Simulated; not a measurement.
# O, PBE: a self-consistent calculation at fixed positions

Program: an electronic-structure code (development build), plane waves with its own PAW datasets. The system is an isolated atom, molecule or cluster in a periodic box.

## Input

Lengths are in Å, energies in eV and positions fractional. Keys for the starting density, mixing and convergence are left out.

```yaml
crystal:
  lattice:
    - [8.536073, 0.0, 0.0]
    - [0.0, 9.262276, 0.0]
    - [0.0, 0.0, 9.140584]
  atoms:
    - { symbol: O, position: [0.831486, 0.964464, 0.48092] }
kpoints:
  mp_grid: { grid: [1, 1, 1], shift: [0.0, 0.0, 0.0] }
magnetization:
  spin_polarized: false
scf:
  occupations: { method: fermi_dirac, width: 0.0403 }
  lower_state_search: "off"
hamiltonian:
  pseudopotentials: { kind: paw }
  xc: pbe
basis:
  ecutwfc: 420
```

## Result

- Free energy: -560.1111 eV per cell, -560.1111 eV per atom (its zero depends on the PAW datasets)
- Energy extrapolated to zero smearing: -560.0341 eV per cell
- Valence electrons: 6
- k-points at the start of the run: 1
- Spin: not polarised

Electrons near each atom are the smooth valence density's integral over a sphere (radii in Å: O 0.95). The spheres may overlap, only waves up to 11 Å⁻¹ are summed, and the values aren't ionic charges.

| Atom | Electrons |
|---|---|
| O 1 | 5.00 |

Long-wave Fourier components of the smooth valence density, as its integral over the cell times exp(-iG·r), in electrons:

| h k l | d, Å | Re | Im |
|---|---|---|---|
| 0 1 0 | 9.262 | 5.61 | 1.27 |
| 0 0 1 | 9.141 | -5.71 | -0.69 |
| 1 0 0 | 8.536 | 2.80 | 4.98 |
| 0 1 1 | 6.506 | -5.20 | -1.86 |
| 0 1 -1 | 6.506 | -5.49 | -0.57 |
| 1 1 0 | 6.277 | 1.56 | 5.26 |
| 1 -1 0 | 6.277 | 3.68 | 4.07 |
| 1 0 1 | 6.239 | -2.09 | -5.07 |
| 1 0 -1 | 6.239 | -3.24 | -4.43 |
| 1 1 1 | 5.174 | -0.89 | -5.19 |
| 1 1 -1 | 5.174 | -2.09 | -4.83 |
| 1 -1 1 | 5.174 | -3.04 | -4.30 |
| 1 -1 -1 | 5.174 | -3.98 | -3.46 |
| 0 2 0 | 4.631 | 4.61 | 2.21 |

This state isn't known to be the ground state.
